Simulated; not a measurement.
# EuF2, a composed functional: a self-consistent calculation at fixed positions

Program: an electronic-structure code (development build), plane waves with its own PAW datasets. The cell is a known structure type with other elements put in, at an estimated volume. It was generated, and needn't be a real material.

## Input

Lengths are in Å, energies in eV and positions fractional. Keys for the starting density, mixing and convergence are left out.

```yaml
crystal:
  lattice:
    - [0.0, 2.84666754, 2.84666754]
    - [2.84666754, 0.0, 2.84666754]
    - [2.84666754, 2.84666754, 0.0]
  atoms:
    - { symbol: Eu, position: [0.5, 0.5, 0.5], spin: 7.0 }
    - { symbol: F, position: [0.25, 0.25, 0.25], spin: 0.0 }
    - { symbol: F, position: [0.75, 0.75, 0.75], spin: 0.0 }
kpoints:
  mp_grid: { grid: [6, 6, 6], shift: [0, 0, 0] }
magnetization:
  spin_polarized: true
scf:
  occupations: { method: cold, width: 0.1653 }
hamiltonian:
  pseudopotentials: { kind: paw }
  xc:
    exchange: pbe
    correlation: pbe
    exx: { coeff: 0.488, omega: 0.19 }
basis:
  ecutwfc: 420
```

## Result

- Free energy: -10393.5639 eV per cell, -3464.5213 eV per atom (its zero depends on the PAW datasets)
- Energy extrapolated to zero smearing: -10393.5639 eV per cell
- Valence electrons: 31
- k-points at the start of the run: 16
- Spin: collinear
- Total spin moment of the cell: about 7.0 μB

Electrons near each atom are the smooth valence density's integral over a sphere (radii in Å: Eu 1.40, F 0.96). The spheres may overlap, only waves up to 11 Å⁻¹ are summed, and the values aren't ionic charges. The spin moments are the program's own, from other spheres that don't overlap.

| Atom | Electrons | Spin moment, μB |
|---|---|---|
| Eu 1 | 14.91 | 6.83 |
| F 2 | 6.82 | 0.00 |
| F 3 | 6.82 | 0.00 |

Long-wave Fourier components of the smooth valence density, as its integral over the cell times exp(-iG·r), in electrons:

| h k l | d, Å | Re | Im |
|---|---|---|---|
| 0 0 1 | 3.287 | -10.7 | 0.00 |
| 0 1 0 | 3.287 | -10.7 | 0.00 |
| 1 0 0 | 3.287 | -10.7 | 0.00 |
| 1 1 1 | 3.287 | -10.7 | 0.00 |
| 0 1 1 | 2.847 | -1.43 | 0.00 |
| 1 0 1 | 2.847 | -1.43 | 0.00 |
| 1 1 0 | 2.847 | -1.43 | 0.00 |
| 0 1 -1 | 2.013 | 14.3 | 0.00 |
| 1 0 -1 | 2.013 | 14.3 | 0.00 |
| 1 1 2 | 2.013 | 14.3 | 0.00 |
| 1 2 1 | 2.013 | 14.3 | 0.00 |
| 1 -1 0 | 2.013 | 14.3 | 0.00 |
| 2 1 1 | 2.013 | 14.3 | 0.00 |
| 0 1 2 | 1.717 | -4.62 | 0.00 |

A later search on this cell and these settings reached a state 41 meV per atom lower, so the state above isn't the ground state.
